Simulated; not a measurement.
# Dy4Ge4Al2, PBE +U: a self-consistent calculation at fixed positions

Program: an electronic-structure code (development build), plane waves with its own PAW datasets. The cell is strained, with displaced atoms. It was generated, and needn't be a real material.

## Input

Lengths are in Å, energies in eV and positions fractional. Keys for the starting density, mixing and convergence are left out.

```yaml
crystal:
  lattice:
    - [6.78109, -0.004587, 0.013015]
    - [-0.004587, 6.770306, -0.00144]
    - [0.007957, -0.000881, 4.130017]
  atoms:
    - { symbol: Dy, position: [0.184854, 0.663385, 0.519734], spin: 5.0 }
    - { symbol: Dy, position: [0.316491, 0.201141, 0.510466], spin: -5.0 }
    - { symbol: Dy, position: [0.83072, 0.332521, 0.495834], spin: 5.0 }
    - { symbol: Dy, position: [0.678718, 0.821755, 0.464818], spin: -5.0 }
    - { symbol: Ge, position: [0.616504, 0.140534, 0.995082] }
    - { symbol: Ge, position: [0.911026, 0.61444, 0.016908] }
    - { symbol: Ge, position: [0.364143, 0.864665, 0.972006] }
    - { symbol: Ge, position: [0.127699, 0.36831, 0.992212] }
    - { symbol: Al, position: [0.997043, 0.001807, 0.981372] }
    - { symbol: Al, position: [0.490853, 0.48931, 0.025045] }
kpoints:
  mp_grid: { grid: [3, 3, 4], shift: [0.0, 0.0, 0.0] }
magnetization:
  spin_polarized: true
scf:
  occupations: { method: fermi_dirac }
hamiltonian:
  pseudopotentials: { kind: paw }
  xc: pbe
  hubbard:
    projectors: all-electron-ortho-atomic
    sites: [{ species: Dy, l: f, u_eff: 7.32 }]
basis:
  ecutwfc: 420
```

## Result

- Free energy: -60678.8203 eV per cell, -6067.8820 eV per atom (its zero depends on the PAW datasets)
- Energy extrapolated to zero smearing: -60678.7590 eV per cell
- Valence electrons: 142
- k-points at the start of the run: 19
- Spin: collinear
- Total spin moment of the cell: about 0.0 μB

Electrons near each atom are the smooth valence density's integral over a sphere (radii in Å: Dy 1.40, Ge 1.40, Al 1.40). The spheres may overlap, only waves up to 11 Å⁻¹ are summed, and the values aren't ionic charges. The spin moments are the program's own, from other spheres that don't overlap.

| Atom | Electrons | Spin moment, μB |
|---|---|---|
| Dy 1 | 18.04 | 5.03 |
| Dy 2 | 18.00 | -5.03 |
| Dy 3 | 17.93 | 5.05 |
| Dy 4 | 17.84 | -5.05 |
| Ge 5 | 13.29 | 0.01 |
| Ge 6 | 13.47 | -0.01 |
| Ge 7 | 13.28 | 0.01 |
| Ge 8 | 13.59 | 0.00 |
| Al 9 | 2.12 | 0.00 |
| Al 10 | 2.21 | 0.00 |

Long-wave Fourier components of the smooth valence density, as the integral over the cell of the density times exp(-iG·r), in electrons:

| h k l | d, Å | Re | Im |
|---|---|---|---|
| 1 0 0 | 6.781 | 2.64 | -4.64 |
| 0 1 0 | 6.770 | -6.68 | -2.64 |
| 1 -1 0 | 4.794 | -33.2 | 2.59 |
| 1 1 0 | 4.788 | -32.8 | 3.13 |
| 0 0 1 | 4.130 | -12.8 | 0.78 |
| 1 0 1 | 3.533 | 8.50 | -2.16 |
| 0 1 -1 | 3.526 | 0.65 | -0.36 |
| 0 1 1 | 3.525 | 4.26 | 0.45 |
| 1 0 -1 | 3.521 | -6.86 | -1.49 |
| 2 0 0 | 3.390 | -28.6 | 0.17 |
| 0 2 0 | 3.385 | -34.0 | 2.72 |
| 1 -1 1 | 3.134 | -11.5 | -8.09 |
| 1 1 1 | 3.131 | -5.60 | 4.27 |
| 1 -1 -1 | 3.124 | -13.7 | 0.16 |

A later search on this cell and these settings reached a lower state, so the state above isn't the ground state. An open f shell has many self-consistent states, and a run often ends in a higher one.
